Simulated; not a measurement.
# Ge8Li4Br4, r2SCAN: a self-consistent calculation at fixed positions

Program: an electronic-structure code (development build), plane waves with its own PAW datasets. The cell is a known structure type with other elements put in, at an estimated volume. It was generated, and needn't be a real material.

## Input

Lengths are in Å, energies in eV and positions fractional. Keys for the starting density, mixing and convergence are left out.

```yaml
crystal:
  lattice:
    - [8.400431, 0.0, 0.0]
    - [0.0, 4.090916, 0.0]
    - [0.0, 0.0, 11.210984]
  atoms:
    - { symbol: Ge, position: [0.66, 0.25, 0.677] }
    - { symbol: Ge, position: [0.84, 0.75, 0.177] }
    - { symbol: Ge, position: [0.16, 0.25, 0.823] }
    - { symbol: Ge, position: [0.34, 0.75, 0.323] }
    - { symbol: Li, position: [0.995, 0.25, 0.617] }
    - { symbol: Li, position: [0.505, 0.75, 0.117] }
    - { symbol: Li, position: [0.495, 0.25, 0.883] }
    - { symbol: Li, position: [0.005, 0.75, 0.383] }
    - { symbol: Ge, position: [0.227, 0.25, 0.437] }
    - { symbol: Ge, position: [0.273, 0.75, 0.937] }
    - { symbol: Ge, position: [0.727, 0.25, 0.063] }
    - { symbol: Ge, position: [0.773, 0.75, 0.563] }
    - { symbol: Br, position: [0.135, 0.25, 0.135] }
    - { symbol: Br, position: [0.365, 0.75, 0.635] }
    - { symbol: Br, position: [0.635, 0.25, 0.365] }
    - { symbol: Br, position: [0.865, 0.75, 0.865] }
kpoints:
  mp_grid: { grid: [2, 5, 2], shift: [0.5, 0.0, 0.0] }
magnetization:
  spin_polarized: false
scf:
  occupations: { method: methfessel_paxton, width: 0.1664 }
  lower_state_search: "off"
hamiltonian:
  pseudopotentials: { kind: paw }
  xc: r2scan
basis:
  ecutwfc: 500
```

## Result

- Free energy: -46413.7353 eV per cell, -2900.8585 eV per atom (its zero depends on the PAW datasets)
- Energy extrapolated to zero smearing: -46413.7356 eV per cell
- Valence electrons: 152
- k-points at the start of the run: 6
- Spin: not polarised

Electrons near each atom are the smooth valence density's integral over a sphere (radii in Å: Ge 1.40, Li 1.40, Br 1.40). The spheres may overlap, only waves up to 11 Å⁻¹ are summed, and the values aren't ionic charges.

| Atom | Electrons |
|---|---|
| Ge 1 | 12.68 |
| Ge 2 | 12.68 |
| Ge 3 | 12.68 |
| Ge 4 | 12.68 |
| Li 5 | 2.53 |
| Li 6 | 2.53 |
| Li 7 | 2.53 |
| Li 8 | 2.53 |
| Ge 9 | 12.75 |
| Ge 10 | 12.75 |
| Ge 11 | 12.75 |
| Ge 12 | 12.75 |
| Br 13 | 6.01 |
| Br 14 | 6.01 |
| Br 15 | 6.01 |
| Br 16 | 6.01 |

Long-wave Fourier components of the smooth valence density, as its integral over the cell times exp(-iG·r), in electrons:

| h k l | d, Å | Re | Im |
|---|---|---|---|
| 1 0 1 | 6.723 | 7.90 | 0.00 |
| 1 0 -1 | 6.723 | 7.90 | 0.00 |
| 0 0 2 | 5.606 | 2.93 | 0.00 |
| 1 0 2 | 4.663 | 50.0 | 0.00 |
| 1 0 -2 | 4.663 | -50.0 | 0.00 |
| 2 0 0 | 4.200 | -56.1 | 0.00 |
| 2 0 1 | 3.933 | 18.2 | 0.00 |
| 2 0 -1 | 3.933 | -18.2 | 0.00 |
| 0 1 1 | 3.843 | 15.3 | 0.00 |
| 0 1 -1 | 3.843 | -15.3 | 0.00 |
| 1 1 1 | 3.495 | 15.0 | 0.00 |
| 1 1 -1 | 3.495 | 15.0 | 0.00 |
| 1 -1 1 | 3.495 | -15.0 | 0.00 |
| 1 -1 -1 | 3.495 | -15.0 | 0.00 |

This state isn't known to be the ground state.
